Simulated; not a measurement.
# O6Zr2ReNi, r2SCAN: a self-consistent calculation at fixed positions

Program: an electronic-structure code (development build), plane waves with its own PAW datasets. The cell is a known structure type with other elements put in, at an estimated volume. It was generated, and needn't be a real material.

## Input

Lengths are in Å, energies in eV and positions fractional. Keys for the starting density, mixing and convergence are left out.

```yaml
crystal:
  lattice:
    - [0.0, 3.688428, 3.688428]
    - [3.688428, 0.0, 3.688428]
    - [3.688428, 3.688428, 0.0]
  atoms:
    - { symbol: O, position: [0.75, 0.25, 0.25] }
    - { symbol: O, position: [0.25, 0.75, 0.25] }
    - { symbol: O, position: [0.25, 0.75, 0.75] }
    - { symbol: O, position: [0.75, 0.25, 0.75] }
    - { symbol: O, position: [0.25, 0.25, 0.75] }
    - { symbol: O, position: [0.75, 0.75, 0.25] }
    - { symbol: Zr, position: [0.25, 0.25, 0.25] }
    - { symbol: Zr, position: [0.75, 0.75, 0.75] }
    - { symbol: Re, position: [0.0, 0.0, 0.0] }
    - { symbol: Ni, position: [0.5, 0.5, 0.5] }
kpoints:
  mp_grid: { grid: [4, 4, 4], shift: [0.0, 0.0, 0.0] }
magnetization:
  spin_polarized: false
scf:
  occupations: { method: cold, width: 0.2079 }
  lower_state_search: "off"
hamiltonian:
  pseudopotentials: { kind: paw }
  xc: r2scan
basis:
  ecutwfc: 500
```

## Result

- Free energy: -28524.7228 eV per cell, -2852.4723 eV per atom (its zero depends on the PAW datasets)
- Energy extrapolated to zero smearing: -28524.7056 eV per cell
- Valence electrons: 93
- k-points at the start of the run: 8
- Spin: not polarised

Electrons near each atom are the smooth valence density's integral over a sphere (radii in Å: O 0.95, Zr 1.40, Re 1.40, Ni 1.38). The spheres may overlap, only waves up to 11 Å⁻¹ are summed, and the values aren't ionic charges.

| Atom | Electrons |
|---|---|
| O 1 | 5.90 |
| O 2 | 5.90 |
| O 3 | 5.90 |
| O 4 | 5.90 |
| O 5 | 5.90 |
| O 6 | 5.90 |
| Zr 7 | 9.75 |
| Zr 8 | 9.75 |
| Re 9 | 15.96 |
| Ni 10 | 19.61 |

Long-wave Fourier components of the smooth valence density, as its integral over the cell times exp(-iG·r), in electrons:

| h k l | d, Å | Re | Im |
|---|---|---|---|
| 0 0 1 | 4.259 | -4.62 | 0.00 |
| 0 1 0 | 4.259 | -4.62 | 0.00 |
| 1 0 0 | 4.259 | -4.62 | 0.00 |
| 1 1 1 | 4.259 | -4.62 | 0.00 |
| 0 1 1 | 3.688 | 20.1 | 0.00 |
| 1 0 1 | 3.688 | 20.1 | 0.00 |
| 1 1 0 | 3.688 | 20.1 | 0.00 |
| 0 1 -1 | 2.608 | 21.3 | 0.00 |
| 1 0 -1 | 2.608 | 21.3 | 0.00 |
| 1 1 2 | 2.608 | 21.3 | 0.00 |
| 1 2 1 | 2.608 | 21.3 | 0.00 |
| 1 -1 0 | 2.608 | 21.3 | 0.00 |
| 2 1 1 | 2.608 | 21.3 | 0.00 |
| 0 1 2 | 2.224 | -5.85 | 0.00 |

This state isn't known to be the ground state.
